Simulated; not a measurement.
# SrF2Au2Sn2Ca2, PBE: a self-consistent calculation at fixed positions

Program: an electronic-structure code (development build), plane waves with its own PAW datasets. The cell is a stack of two films. It was generated, and needn't be a real material.

## Input

Lengths are in Å, energies in eV and positions fractional. Keys for the starting density, mixing and convergence are left out.

```yaml
crystal:
  lattice:
    - [4.336052, -0.038312, 0.078534]
    - [-2.20721, 4.544654, -0.096997]
    - [0.175905, -0.126427, 9.913433]
  atoms:
    - { symbol: Sr, position: [0.542346, 0.232841, 0.149184] }
    - { symbol: F, position: [0.182258, 0.524009, 0.213649] }
    - { symbol: F, position: [0.891063, 0.819146, 0.101784] }
    - { symbol: Au, position: [0.453978, 0.768653, 0.747703] }
    - { symbol: Au, position: [0.659387, 0.208354, 0.456521] }
    - { symbol: Sn, position: [0.205505, 0.393079, 0.603909] }
    - { symbol: Sn, position: [0.081935, 0.023731, 0.863611] }
    - { symbol: Ca, position: [0.705319, 0.39133, 0.864929] }
    - { symbol: Ca, position: [0.898506, 0.770094, 0.447521] }
kpoints:
  mp_grid: { grid: [5, 4, 2], shift: [0.5, 0.0, 0.0] }
magnetization:
  spin_polarized: false
scf:
  occupations: { method: fermi_dirac }
  lower_state_search: "off"
hamiltonian:
  pseudopotentials: { kind: paw }
  xc: pbe
basis:
  ecutwfc: 420
```

## Result

- Free energy: -47144.0283 eV per cell, -5238.2254 eV per atom (its zero depends on the PAW datasets)
- Energy extrapolated to zero smearing: -47143.9707 eV per cell
- Valence electrons: 110
- k-points at the start of the run: 22
- Spin: not polarised

Electrons near each atom are the smooth valence density's integral over a sphere (radii in Å: Sr 1.40, F 0.96, Au 1.40, Sn 1.40, Ca 1.40). The spheres may overlap, only waves up to 11 Å⁻¹ are summed, and the values aren't ionic charges.

| Atom | Electrons |
|---|---|
| Sr 1 | 8.00 |
| F 2 | 6.65 |
| F 3 | 6.65 |
| Au 4 | 18.26 |
| Au 5 | 18.02 |
| Sn 6 | 12.78 |
| Sn 7 | 12.54 |
| Ca 8 | 8.81 |
| Ca 9 | 8.59 |

Long-wave Fourier components of the smooth valence density, as its integral over the cell times exp(-iG·r), in electrons:

| h k l | d, Å | Re | Im |
|---|---|---|---|
| 0 0 1 | 9.906 | -9.74 | 17.1 |
| 0 0 2 | 4.953 | -2.00 | 4.60 |
| 0 1 0 | 4.524 | 0.20 | -5.22 |
| 0 1 -1 | 4.155 | 14.5 | 6.00 |
| 0 1 1 | 4.077 | -2.41 | 12.1 |
| 1 -1 0 | 3.934 | -4.04 | 0.17 |
| 1 0 0 | 3.883 | -4.77 | 3.69 |
| 1 -1 1 | 3.712 | -2.27 | -3.56 |
| 1 0 1 | 3.641 | 16.1 | -10.8 |
| 1 -1 -1 | 3.603 | 25.9 | -14.2 |
| 1 0 -1 | 3.590 | -5.06 | 3.33 |
| 0 1 -2 | 3.383 | 1.66 | -29.8 |
| 0 0 3 | 3.302 | -31.2 | -13.2 |
| 0 1 2 | 3.300 | 8.91 | -4.39 |

This state isn't known to be the ground state.
